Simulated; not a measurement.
# SrBr, a composed functional: a self-consistent calculation at fixed positions

Program: an electronic-structure code (development build), plane waves with its own PAW datasets. The cell is a known structure type with other elements put in, then strained and with its atoms displaced. It was generated, and needn't be a real material.

## Input

Lengths are in Å, energies in eV and positions fractional. Keys for the starting density, mixing and convergence are left out.

```yaml
crystal:
  lattice:
    - [0.004302, 3.237342, 3.249184]
    - [3.216118, 0.018188, 3.235297]
    - [3.243363, 3.250701, -0.009057]
  atoms:
    - { symbol: Sr, position: [0.002797, 0.009293, 0.0268] }
    - { symbol: Br, position: [0.487849, 0.511802, 0.511815] }
kpoints:
  mp_grid: { grid: [5, 5, 5], shift: [0.0, 0.0, 0.5] }
magnetization:
  spin_polarized: false
scf:
  occupations: { method: fermi_dirac, width: 0.1493 }
  lower_state_search: "off"
hamiltonian:
  pseudopotentials: { kind: paw }
  xc: { exchange: r2scan, correlation: pbe }
basis:
  ecutwfc: 500
```

## Result

- Free energy: -6350.1526 eV per cell, -3175.0763 eV per atom (its zero depends on the PAW datasets)
- Energy extrapolated to zero smearing: -6350.0984 eV per cell
- Valence electrons: 17
- k-points at the start of the run: 63
- Spin: not polarised

Electrons near each atom are the smooth valence density's integral over a sphere (radii in Å: Sr 1.40, Br 1.40). The spheres may overlap, only waves up to 11 Å⁻¹ are summed, and the values aren't ionic charges.

| Atom | Electrons |
|---|---|
| Sr 1 | 8.02 |
| Br 2 | 6.15 |

Long-wave Fourier components of the smooth valence density, as its integral over the cell times exp(-iG·r), in electrons:

| h k l | d, Å | Re | Im |
|---|---|---|---|
| 0 0 1 | 3.756 | 1.71 | -0.68 |
| 1 1 1 | 3.742 | 1.60 | -1.12 |
| 1 0 0 | 3.736 | 1.77 | -0.41 |
| 0 1 0 | 3.714 | 1.75 | -0.04 |
| 1 1 0 | 3.247 | 8.26 | -0.37 |
| 1 0 1 | 3.235 | 8.14 | -0.92 |
| 0 1 1 | 3.227 | 8.04 | -1.60 |
| 1 0 -1 | 2.297 | 4.52 | 0.69 |
| 1 1 2 | 2.296 | 4.28 | -1.46 |
| 2 1 1 | 2.293 | 4.44 | -0.80 |
| 0 1 -1 | 2.290 | 4.51 | 0.34 |
| 1 2 1 | 2.281 | 4.33 | -1.12 |
| 1 -1 0 | 2.274 | 4.43 | 0.33 |
| 1 1 -1 | 1.961 | 1.57 | 0.17 |

This state isn't known to be the ground state.
